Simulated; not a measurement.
# Lu2Ti2S4, r2SCAN: a self-consistent calculation at fixed positions

Program: an electronic-structure code (development build), plane waves with its own PAW datasets. The cell is a known structure type with other elements put in, at an estimated volume. It was generated, and needn't be a real material.

## Input

Lengths are in Å, energies in eV and positions fractional. Keys for the starting density, mixing and convergence are left out.

```yaml
crystal:
  lattice:
    - [4.45691437, 0.0, 0.0]
    - [0.0, 8.71585335, 0.0]
    - [0.03378319, 0.0, 4.46033759]
  atoms:
    - { symbol: Lu, position: [0.75, 0.1976, 0.25] }
    - { symbol: Lu, position: [0.25, 0.8024, 0.75] }
    - { symbol: Ti, position: [0.75, 0.5938, 0.25] }
    - { symbol: Ti, position: [0.25, 0.4062, 0.75] }
    - { symbol: S, position: [0.75, 0.849, 0.25] }
    - { symbol: S, position: [0.25, 0.151, 0.75] }
    - { symbol: S, position: [0.25, 0.5, 0.25] }
    - { symbol: S, position: [0.75, 0.5, 0.75] }
kpoints:
  mp_grid: { grid: [4, 2, 4], shift: [0.5, 0.5, 0.5] }
magnetization:
  spin_polarized: false
scf:
  occupations: { method: fermi_dirac }
  lower_state_search: "off"
hamiltonian:
  pseudopotentials: { kind: paw }
  xc: r2scan
basis:
  ecutwfc: 500
```

## Result

- Free energy: -38127.8678 eV per cell, -4765.9835 eV per atom (its zero depends on the PAW datasets)
- Energy extrapolated to zero smearing: -38127.7262 eV per cell
- Valence electrons: 98
- k-points at the start of the run: 8
- Spin: not polarised

Electrons near each atom are the smooth valence density's integral over a sphere (radii in Å: Lu 1.40, Ti 1.40, S 1.32). The spheres may overlap, only waves up to 11 Å⁻¹ are summed, and the values aren't ionic charges.

| Atom | Electrons |
|---|---|
| Lu 1 | 22.59 |
| Lu 2 | 22.59 |
| Ti 3 | 11.38 |
| Ti 4 | 11.38 |
| S 5 | 5.39 |
| S 6 | 5.39 |
| S 7 | 5.68 |
| S 8 | 5.68 |

Long-wave Fourier components of the smooth valence density, as its integral over the cell times exp(-iG·r), in electrons:

| h k l | d, Å | Re | Im |
|---|---|---|---|
| 0 1 0 | 8.716 | -7.91 | 0.00 |
| 0 2 0 | 4.358 | -19.4 | 0.00 |
| 0 1 1 | 3.971 | -21.0 | 0.00 |
| 0 1 -1 | 3.971 | 21.0 | 0.00 |
| 1 1 0 | 3.968 | 21.0 | 0.00 |
| 1 -1 0 | 3.968 | -21.0 | 0.00 |
| 1 0 1 | 3.165 | 50.4 | 0.00 |
| 1 0 -1 | 3.141 | -50.2 | 0.00 |
| 0 2 1 | 3.117 | -29.9 | 0.00 |
| 0 2 -1 | 3.117 | 29.9 | 0.00 |
| 1 2 0 | 3.116 | 29.9 | 0.00 |
| 1 -2 0 | 3.116 | -29.9 | 0.00 |
| 1 1 1 | 2.975 | 7.19 | 0.00 |
| 1 -1 1 | 2.975 | 7.19 | 0.00 |

This state isn't known to be the ground state.
